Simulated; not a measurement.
# Se2Mn2Te, HSE06: a self-consistent calculation at fixed positions

Program: an electronic-structure code (development build), plane waves with its own PAW datasets. The cell is a crystal's, with a point defect. It was generated, and needn't be a real material.

## Input

Lengths are in Å, energies in eV and positions fractional. Keys for the starting density, mixing and convergence are left out.

```yaml
crystal:
  lattice:
    - [-3.043436, 0.117446, 3.023937]
    - [3.136229, 0.090917, 3.11673]
    - [-0.026529, 6.204749, 0.208363]
  atoms:
    - { symbol: Se, position: [0.027668, 0.047074, 0.511833] }
    - { symbol: Se, position: [0.562213, 0.548591, 0.983583] }
    - { symbol: Mn, position: [0.980743, 0.014186, 0.010522], spin: 4.5 }
    - { symbol: Mn, position: [0.510808, 0.547767, 0.504905], spin: -4.5 }
    - { symbol: Te, position: [0.057308, 0.510271, 0.769246] }
kpoints:
  mp_grid: { grid: [3, 2, 2], shift: [0, 0, 0] }
magnetization:
  spin_polarized: true
scf:
  occupations: { method: cold, width: 0.019 }
hamiltonian:
  pseudopotentials: { kind: paw }
  xc: hse06
basis:
  ecutwfc: 420
```

## Result

The hybrid ran on the mesh above. Its free energy and density were then corrected to a 4×4×3 mesh, by adding the change that a PBE run showed between the two meshes.

- Free energy: -25718.9015 eV per cell, -5143.7803 eV per atom (its zero depends on the PAW datasets)
- Valence electrons: 78
- k-points at the start of the run: 8
- Spin: collinear
- Total spin moment of the cell: about 0.1 μB

Electrons near each atom are the smooth valence density's integral over a sphere (radii in Å: Se 1.40, Mn 1.40, Te 1.40). The spheres may overlap, only waves up to 11 Å⁻¹ are summed, and the values aren't ionic charges. The spin moments are the program's own, from other spheres that don't overlap.

| Atom | Electrons | Spin moment, μB |
|---|---|---|
| Se 1 | 15.04 | 0.01 |
| Se 2 | 15.21 | -0.02 |
| Mn 3 | 13.88 | 4.33 |
| Mn 4 | 13.88 | -4.21 |
| Te 5 | 14.53 | 0.02 |

Long-wave Fourier components of the smooth valence density, as its integral over the cell times exp(-iG·r), in electrons:

| h k l | d, Å | Re | Im |
|---|---|---|---|
| 0 0 1 | 6.194 | 1.56 | 15.8 |
| 0 1 0 | 4.419 | -11.6 | 3.42 |
| 1 0 0 | 4.285 | 12.0 | 0.74 |
| 0 1 1 | 3.670 | -3.31 | -9.34 |
| 1 0 1 | 3.617 | 4.28 | 15.5 |
| 0 1 -1 | 3.529 | -1.23 | 14.7 |
| 1 0 -1 | 3.438 | -2.70 | -1.68 |
| 0 0 2 | 3.097 | 33.3 | 0.94 |
| 1 -1 0 | 3.089 | 33.3 | 7.87 |
| 1 1 0 | 3.064 | 29.7 | -11.5 |
| 1 1 1 | 2.823 | -4.10 | -4.46 |
| 1 -1 1 | 2.775 | -3.43 | -8.74 |
| 1 -1 -1 | 2.753 | 1.58 | 4.62 |
| 1 1 -1 | 2.675 | 0.70 | 8.65 |

This state isn't known to be the ground state.
